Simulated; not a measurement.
# Rb2Co2, a composed functional: a self-consistent calculation at fixed positions

Program: an electronic-structure code (development build), plane waves with its own PAW datasets. The cell is a known structure type with other elements put in, at an estimated volume. It was generated, and needn't be a real material.

## Input

Lengths are in Å, energies in eV and positions fractional. Keys for the starting density, mixing and convergence are left out.

```yaml
crystal:
  lattice:
    - [5.19241196, 0.0, 0.0]
    - [0.0, 5.19241196, 0.0]
    - [0.0, 0.0, 4.35670909]
  atoms:
    - { symbol: Rb, position: [0.0, 0.5, 0.5] }
    - { symbol: Rb, position: [0.5, 0.0, 0.5] }
    - { symbol: Co, position: [0.0, 0.0, 0.0], spin: 3.0 }
    - { symbol: Co, position: [0.5, 0.5, 0.0], spin: -3.0 }
kpoints:
  mp_grid: { grid: [4, 4, 4], shift: [0, 0, 0] }
magnetization:
  spin_polarized: true
scf:
  occupations: { method: fermi_dirac, width: 0.0122 }
hamiltonian:
  pseudopotentials: { kind: paw }
  xc: { exchange: pbesol, correlation: pbesol, exx: { coeff: 0.4 } }
basis:
  ecutwfc: 420
```

## Result

- Free energy: -16695.4730 eV per cell, -4173.8683 eV per atom (its zero depends on the PAW datasets)
- Energy extrapolated to zero smearing: -16695.4730 eV per cell
- Valence electrons: 52
- k-points at the start of the run: 18
- Spin: collinear
- Total spin moment of the cell: about 0.0 μB

Electrons near each atom are the smooth valence density's integral over a sphere (radii in Å: Rb 1.40, Co 1.39). The spheres may overlap, only waves up to 11 Å⁻¹ are summed, and the values aren't ionic charges. The spin moments are the program's own, from other spheres that don't overlap.

| Atom | Electrons | Spin moment, μB |
|---|---|---|
| Rb 1 | 7.45 | 0.00 |
| Rb 2 | 7.45 | 0.00 |
| Co 3 | 16.08 | 2.02 |
| Co 4 | 16.08 | -2.02 |

Long-wave Fourier components of the smooth valence density, as its integral over the cell times exp(-iG·r), in electrons:

| h k l | d, Å | Re | Im |
|---|---|---|---|
| 0 0 1 | 4.357 | 17.5 | 0.00 |
| 1 1 0 | 3.672 | 17.3 | 0.00 |
| 1 -1 0 | 3.672 | 17.3 | 0.00 |
| 1 1 1 | 2.808 | 32.1 | 0.00 |
| 1 1 -1 | 2.808 | 32.1 | 0.00 |
| 1 -1 1 | 2.808 | 32.1 | 0.00 |
| 1 -1 -1 | 2.808 | 32.1 | 0.00 |
| 0 2 0 | 2.596 | 30.1 | 0.00 |
| 2 0 0 | 2.596 | 30.1 | 0.00 |
| 0 2 1 | 2.230 | 16.2 | 0.00 |
| 0 2 -1 | 2.230 | 16.2 | 0.00 |
| 2 0 1 | 2.230 | 16.2 | 0.00 |
| 2 0 -1 | 2.230 | 16.2 | 0.00 |
| 0 0 2 | 2.178 | 25.3 | 0.00 |

This state isn't known to be the ground state.
